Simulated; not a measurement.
# Zr4Br4Bi4La2I2O8, r2SCAN: a self-consistent calculation at fixed positions

Program: an electronic-structure code (development build), plane waves with its own PAW datasets. The cell is a stack of two films. It was generated, and needn't be a real material.

## Input

Lengths are in Å, energies in eV and positions fractional. Keys for the starting density, mixing and convergence are left out.

```yaml
crystal:
  lattice:
    - [3.857568, 0.129377, 0.124356]
    - [1.240374, 9.646109, 0.080436]
    - [0.498209, 0.080144, 15.461985]
  atoms:
    - { symbol: Zr, position: [0.706232, 0.450611, 0.039705] }
    - { symbol: Zr, position: [0.209217, 0.422911, 0.225471] }
    - { symbol: Zr, position: [0.841303, 0.162443, 0.151183] }
    - { symbol: Zr, position: [0.362057, 0.141047, 0.344696] }
    - { symbol: Br, position: [0.426524, 0.985759, 0.072482] }
    - { symbol: Br, position: [0.927036, 0.952495, 0.262493] }
    - { symbol: Br, position: [0.130123, 0.637708, 0.113096] }
    - { symbol: Br, position: [0.642879, 0.597709, 0.302852] }
    - { symbol: Bi, position: [0.298864, 0.247674, 0.619288] }
    - { symbol: Bi, position: [0.282388, 0.247241, 0.892336] }
    - { symbol: Bi, position: [0.269768, 0.76304, 0.618141] }
    - { symbol: Bi, position: [0.295178, 0.771968, 0.899832] }
    - { symbol: La, position: [0.790993, 0.505257, 0.479366] }
    - { symbol: La, position: [0.778295, 0.515796, 0.75715] }
    - { symbol: I, position: [0.762435, 0.013799, 0.475883] }
    - { symbol: I, position: [0.7845, 0.008604, 0.756463] }
    - { symbol: O, position: [0.791414, 0.353464, 0.619184] }
    - { symbol: O, position: [0.807301, 0.359838, 0.902808] }
    - { symbol: O, position: [0.272179, 0.353317, 0.478465] }
    - { symbol: O, position: [0.273722, 0.367482, 0.760325] }
    - { symbol: O, position: [0.772651, 0.648183, 0.61971] }
    - { symbol: O, position: [0.790722, 0.644174, 0.89867] }
    - { symbol: O, position: [0.297065, 0.658138, 0.475761] }
    - { symbol: O, position: [0.251817, 0.652165, 0.753073] }
kpoints:
  mp_grid: { grid: [5, 2, 2], shift: [0.0, 0.0, 0.5] }
magnetization:
  spin_polarized: false
scf:
  occupations: { method: cold, width: 0.1653 }
  lower_state_search: "off"
hamiltonian:
  pseudopotentials: { kind: paw }
  xc: r2scan
total_charge: 1
basis:
  ecutwfc: 500
```

## Result

- Free energy: -109751.0949 eV per cell, -4572.9623 eV per atom (its zero depends on the PAW datasets)
- Energy extrapolated to zero smearing: -109751.0705 eV per cell
- Valence electrons: 239
- k-points at the start of the run: 10
- Spin: not polarised

Electrons near each atom are the smooth valence density's integral over a sphere (radii in Å: Zr 1.40, Br 1.40, Bi 1.40, La 1.40, I 1.40, O 0.95). The spheres may overlap, only waves up to 11 Å⁻¹ are summed, and the values aren't ionic charges.

| Atom | Electrons |
|---|---|
| Zr 1 | 9.74 |
| Zr 2 | 9.75 |
| Zr 3 | 9.74 |
| Zr 4 | 9.70 |
| Br 5 | 6.10 |
| Br 6 | 6.14 |
| Br 7 | 6.15 |
| Br 8 | 6.15 |
| Bi 9 | 12.67 |
| Bi 10 | 12.78 |
| Bi 11 | 12.67 |
| Bi 12 | 12.57 |
| La 13 | 8.34 |
| La 14 | 8.35 |
| I 15 | 15.14 |
| I 16 | 15.09 |
| O 17 | 5.71 |
| O 18 | 5.73 |
| O 19 | 5.64 |
| O 20 | 5.68 |
| O 21 | 5.72 |
| O 22 | 5.61 |
| O 23 | 5.61 |
| O 24 | 5.68 |

Long-wave Fourier components of the smooth valence density, as its integral over the cell times exp(-iG·r), in electrons:

| h k l | d, Å | Re | Im |
|---|---|---|---|
| 0 0 1 | 15.438 | -12.6 | 31.9 |
| 0 1 0 | 9.599 | -17.0 | -15.6 |
| 0 1 1 | 8.178 | -19.2 | -8.64 |
| 0 1 -1 | 8.125 | 3.78 | 6.34 |
| 0 0 2 | 7.719 | -2.21 | -2.77 |
| 0 1 2 | 6.037 | -5.25 | 9.89 |
| 0 1 -2 | 5.994 | -3.61 | -2.23 |
| 0 0 3 | 5.146 | -18.2 | 8.27 |
| 0 2 0 | 4.800 | 1.21 | -10.6 |
| 0 2 1 | 4.593 | -16.4 | -15.8 |
| 0 2 -1 | 4.574 | 2.23 | 32.6 |
| 0 1 3 | 4.549 | -3.84 | -9.28 |
| 0 1 -3 | 4.522 | -1.67 | 16.1 |
| 0 2 2 | 4.089 | -5.40 | 8.68 |

This state isn't known to be the ground state.
